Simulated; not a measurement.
# Ge2Fe2Se6, r2SCAN with spin-orbit coupling: a self-consistent calculation at fixed positions

Program: an electronic-structure code (development build), plane waves with its own PAW datasets. The cell is a known structure type with other elements put in, then strained and with its atoms displaced. It was generated, and needn't be a real material.

## Input

Lengths are in Å, energies in eV and positions fractional. Keys for the starting density, mixing and convergence are left out.

```yaml
crystal:
  lattice:
    - [5.971484, -0.183282, -0.083141]
    - [-3.144469, 5.800197, 0.089108]
    - [-3.126238, 2.052319, 6.960245]
  atoms:
    - { symbol: Ge, position: [0.550521, 0.464723, 0.660125] }
    - { symbol: Fe, position: [0.77851, 0.149978, 0.482579] }
    - { symbol: Fe, position: [0.177092, 0.832374, 0.490111] }
    - { symbol: Se, position: [0.60226, 0.124333, 0.712804] }
    - { symbol: Se, position: [0.927841, 0.779658, 0.713077] }
    - { symbol: Se, position: [0.283727, 0.417495, 0.771744] }
    - { symbol: Ge, position: [0.412742, 0.553528, 0.314061] }
    - { symbol: Se, position: [0.445793, 0.917828, 0.253277] }
    - { symbol: Se, position: [0.043081, 0.210358, 0.265567] }
    - { symbol: Se, position: [0.764615, 0.577537, 0.22453] }
kpoints:
  mp_grid: { grid: [4, 4, 3], shift: [0.5, 0.5, 0.5] }
magnetization:
  noncollinear: true
  spin_orbit: true
scf:
  occupations: { method: gaussian, width: 0.2291 }
hamiltonian:
  pseudopotentials: { kind: paw_fr }
  xc: r2scan
basis:
  ecutwfc: 500
```

## Result

- Free energy: -50415.6886 eV per cell, -5041.5689 eV per atom (its zero depends on the PAW datasets)
- Energy extrapolated to zero smearing: -50415.5857 eV per cell
- Valence electrons: 156
- k-points at the start of the run: 24
- Spin: spinor wavefunctions, with every site's spin moment under 0.01 μB

Electrons near each atom are the smooth valence density's integral over a sphere (radii in Å: Ge 1.40, Fe 1.40, Se 1.40). The spheres may overlap, only waves up to 11 Å⁻¹ are summed, and the values aren't ionic charges.

| Atom | Electrons |
|---|---|
| Ge 1 | 14.06 |
| Fe 2 | 15.45 |
| Fe 3 | 15.16 |
| Se 4 | 15.12 |
| Se 5 | 15.15 |
| Se 6 | 15.38 |
| Ge 7 | 13.45 |
| Se 8 | 15.20 |
| Se 9 | 15.07 |
| Se 10 | 14.96 |

Long-wave Fourier components of the smooth valence density, as its integral over the cell times exp(-iG·r), in electrons:

| h k l | d, Å | Re | Im |
|---|---|---|---|
| 0 0 1 | 6.900 | -45.5 | -4.11 |
| 0 1 0 | 5.474 | -4.32 | -0.95 |
| 1 -1 -1 | 5.278 | -6.31 | -6.31 |
| 0 1 1 | 5.026 | -3.13 | -4.60 |
| 1 0 0 | 4.990 | -12.8 | 4.98 |
| 1 -1 0 | 4.738 | 2.72 | 0.52 |
| 1 0 -1 | 4.648 | 3.23 | 0.66 |
| 0 1 -1 | 3.803 | -17.6 | 3.03 |
| 1 -1 -2 | 3.800 | -1.11 | -2.60 |
| 1 0 1 | 3.627 | -3.02 | -6.28 |
| 0 0 2 | 3.450 | -54.2 | -5.98 |
| 0 1 2 | 3.375 | 24.1 | 3.42 |
| 1 -2 -1 | 3.293 | 1.98 | 4.79 |
| 1 0 -2 | 3.254 | -0.59 | -4.41 |

A later search on this cell and these settings reached a lower state, so the state above isn't the ground state.
